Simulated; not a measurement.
# Mn2V2, HSE06: a self-consistent calculation at fixed positions

Program: an electronic-structure code (development build), plane waves with its own PAW datasets. The cell is strained, with displaced atoms. It was generated, and needn't be a real material.

## Input

Lengths are in Å, energies in eV and positions fractional. Keys for the starting density, mixing and convergence are left out.

```yaml
crystal:
  lattice:
    - [2.940515, 0.036527, -2.913764]
    - [0.039829, 2.939769, 0.003302]
    - [2.931839, 0.043131, 2.905088]
  atoms:
    - { symbol: Mn, position: [0.003029, 0.002224, 0.998479] }
    - { symbol: Mn, position: [0.504665, 0.014009, 0.516261] }
    - { symbol: V, position: [0.008773, 0.480911, 0.4891] }
    - { symbol: V, position: [0.508713, 0.481459, 0.999883] }
kpoints:
  mp_grid: { grid: [3, 4, 3], shift: [0, 0, 0] }
magnetization:
  spin_polarized: false
scf:
  occupations: { method: fermi_dirac }
hamiltonian:
  pseudopotentials: { kind: paw }
  xc: hse06
basis:
  ecutwfc: 420
```

## Result

The hybrid ran on the mesh above. Its free energy and density were then corrected to a 4×6×4 mesh, by adding the change that a PBE run showed between the two meshes.

- Free energy: -13615.8157 eV per cell, -3403.9539 eV per atom (its zero depends on the PAW datasets)
- Valence electrons: 56
- k-points at the start of the run: 19
- Spin: not polarised

Electrons near each atom are the smooth valence density's integral over a sphere (radii in Å: Mn 1.40, V 1.40). The spheres may overlap, only waves up to 11 Å⁻¹ are summed, and the values aren't ionic charges.

| Atom | Electrons |
|---|---|
| Mn 1 | 14.99 |
| Mn 2 | 15.00 |
| V 3 | 12.47 |
| V 4 | 12.48 |

Long-wave Fourier components of the smooth valence density, as its integral over the cell times exp(-iG·r), in electrons:

| h k l | d, Å | Re | Im |
|---|---|---|---|
| 1 0 0 | 4.139 | 0.00 | 0.12 |
| 0 0 1 | 4.127 | 0.09 | 0.69 |
| 0 1 0 | 2.939 | 4.39 | -3.01 |
| 1 0 1 | 2.935 | 4.22 | -1.12 |
| 1 0 -1 | 2.909 | 4.33 | 1.92 |
| 0 1 1 | 2.418 | 0.09 | 2.13 |
| 1 1 0 | 2.416 | 0.06 | 0.73 |
| 1 -1 0 | 2.377 | 0.02 | -0.54 |
| 0 1 -1 | 2.371 | 0.03 | -0.75 |
| 1 1 1 | 2.106 | 27.2 | -0.73 |
| 1 -1 -1 | 2.070 | 26.6 | -1.26 |
| 2 0 0 | 2.070 | 26.8 | -2.01 |
| 1 1 -1 | 2.065 | 26.8 | -0.11 |
| 0 0 2 | 2.063 | 26.6 | -0.61 |

This state isn't known to be the ground state.
